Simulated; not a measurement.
# SrB6, r2SCAN: a self-consistent calculation at fixed positions

Program: an electronic-structure code (development build), plane waves with its own PAW datasets. The cell is strained, with displaced atoms. It was generated, and needn't be a real material.

## Input

Lengths are in Å, energies in eV and positions fractional. Keys for the starting density, mixing and convergence are left out.

```yaml
crystal:
  lattice:
    - [4.127462, 0.014615, 0.102732]
    - [0.014615, 4.138518, -0.099223]
    - [0.102732, -0.099223, 4.259425]
  atoms:
    - { symbol: Sr, position: [0.007775, 0.022472, 0.008664] }
    - { symbol: B, position: [0.481776, 0.515967, 0.182701] }
    - { symbol: B, position: [0.494222, 0.532446, 0.792012] }
    - { symbol: B, position: [0.20997, 0.497824, 0.506749] }
    - { symbol: B, position: [0.802258, 0.466205, 0.473984] }
    - { symbol: B, position: [0.491293, 0.240282, 0.500623] }
    - { symbol: B, position: [0.525029, 0.79581, 0.524503] }
kpoints:
  mp_grid: { grid: [5, 4, 4], shift: [0.5, 0.0, 0.5] }
magnetization:
  spin_polarized: false
scf:
  occupations: { method: fermi_dirac, width: 0.0233 }
  lower_state_search: "off"
hamiltonian:
  pseudopotentials: { kind: paw }
  xc: r2scan
basis:
  ecutwfc: 500
```

## Result

- Free energy: -4496.8293 eV per cell, -642.4042 eV per atom (its zero depends on the PAW datasets)
- Energy extrapolated to zero smearing: -4496.8293 eV per cell
- Valence electrons: 28
- k-points at the start of the run: 40
- Spin: not polarised

Electrons near each atom are the smooth valence density's integral over a sphere (radii in Å: Sr 1.40, B 1.15). The spheres may overlap, only waves up to 11 Å⁻¹ are summed, and the values aren't ionic charges.

| Atom | Electrons |
|---|---|
| Sr 1 | 8.06 |
| B 2 | 3.40 |
| B 3 | 3.73 |
| B 4 | 3.74 |
| B 5 | 3.57 |
| B 6 | 3.81 |
| B 7 | 3.47 |

Long-wave Fourier components of the smooth valence density, as its integral over the cell times exp(-iG·r), in electrons:

| h k l | d, Å | Re | Im |
|---|---|---|---|
| 0 0 1 | 4.252 | -0.56 | -0.15 |
| 0 1 0 | 4.135 | -1.12 | -0.83 |
| 1 0 0 | 4.124 | -0.70 | -0.47 |
| 0 1 -1 | 3.037 | 6.50 | 0.03 |
| 1 0 1 | 3.036 | 5.90 | -1.09 |
| 1 1 0 | 2.933 | 5.85 | -0.96 |
| 1 -1 0 | 2.907 | 5.83 | 1.21 |
| 0 1 1 | 2.896 | 5.24 | -0.12 |
| 1 0 -1 | 2.890 | 5.25 | 0.28 |
| 1 -1 1 | 2.480 | 4.82 | 0.34 |
| 1 1 1 | 2.416 | 5.03 | -0.98 |
| 1 1 -1 | 2.413 | 4.83 | -0.63 |
| 1 -1 -1 | 2.327 | 4.88 | 0.40 |
| 0 0 2 | 2.126 | 4.22 | -0.49 |

This state isn't known to be the ground state.
